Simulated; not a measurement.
# Cr2F2, LDA: a self-consistent calculation at fixed positions

Program: an electronic-structure code (development build), plane waves with its own PAW datasets. The cell is a known structure type with other elements put in, at an estimated volume. It was generated, and needn't be a real material.

## Input

Lengths are in Å, energies in eV and positions fractional. Keys for the starting density, mixing and convergence are left out.

```yaml
crystal:
  lattice:
    - [0.0, 2.145131, 2.145131]
    - [2.145131, 0.0, 2.145131]
    - [4.290262, 4.290262, 0.0]
  atoms:
    - { symbol: Cr, position: [0.0, 0.0, 0.0], spin: 2.15, spin_axis: [0.0, 0.0, 1.0] }
    - { symbol: F, position: [0.5, 0.5, 0.25] }
    - { symbol: Cr, position: [0.0, 0.0, 0.5], spin: 2.15, spin_axis: [0.86603, 0.0, 0.5] }
    - { symbol: F, position: [0.5, 0.5, 0.75] }
kpoints:
  mp_grid: { grid: [7, 7, 4], shift: [0.0, 0.0, 0.5] }
magnetization:
  noncollinear: true
  spin_orbit: false
scf:
  occupations: { method: fermi_dirac, width: 0.0891 }
hamiltonian:
  pseudopotentials: { kind: paw }
  xc: lda
basis:
  ecutwfc: 420
```

## Result

The moments were held by a constraint that the input above leaves out: spin_locking {"lock_directions": true}.

- Free energy: -8228.3477 eV per cell, -2057.0869 eV per atom (its zero depends on the PAW datasets)
- Energy extrapolated to zero smearing: -8228.2959 eV per cell
- Valence electrons: 42
- k-points at the start of the run: 56
- Spin: spinor wavefunctions
- Total spin moment of the cell: about (3.5, 0.0, 6.0) μB

Electrons near each atom are the smooth valence density's integral over a sphere (radii in Å: Cr 1.40, F 0.96). The spheres may overlap, only waves up to 11 Å⁻¹ are summed, and the values aren't ionic charges. The spin moments are the program's own, under a smooth weight round each atom that overlaps its neighbours', so an atom can show some of a neighbour's spin and they needn't add up to the total.

| Atom | Electrons | Spin moment (x, y, z), μB |
|---|---|---|
| Cr 1 | 13.56 | 0.03, 0.00, 3.29 |
| F 2 | 6.78 | 0.33, 0.00, 0.58 |
| Cr 3 | 13.56 | 2.83, 0.00, 1.67 |
| F 4 | 6.78 | 0.33, 0.00, 0.58 |

Long-wave Fourier components of the smooth valence density, as its integral over the cell times exp(-iG·r), in electrons:

| h k l | d, Å | Re | Im |
|---|---|---|---|
| 0 0 2 | 2.477 | 7.01 | 0.00 |
| 0 1 0 | 2.477 | 7.03 | 0.00 |
| 1 0 0 | 2.477 | 7.03 | 0.00 |
| 1 1 2 | 2.477 | 7.03 | 0.00 |
| 0 1 2 | 2.145 | 23.0 | 0.00 |
| 1 0 2 | 2.145 | 23.0 | 0.00 |
| 1 1 0 | 2.145 | 23.0 | 0.00 |
| 0 1 -2 | 1.517 | 14.7 | 0.00 |
| 1 0 -2 | 1.517 | 14.7 | 0.00 |
| 1 1 4 | 1.517 | 14.7 | 0.00 |
| 1 2 2 | 1.517 | 14.7 | 0.00 |
| 1 -1 0 | 1.517 | 14.7 | 0.00 |
| 2 1 2 | 1.517 | 14.7 | 0.00 |
| 0 1 4 | 1.294 | 2.85 | 0.00 |
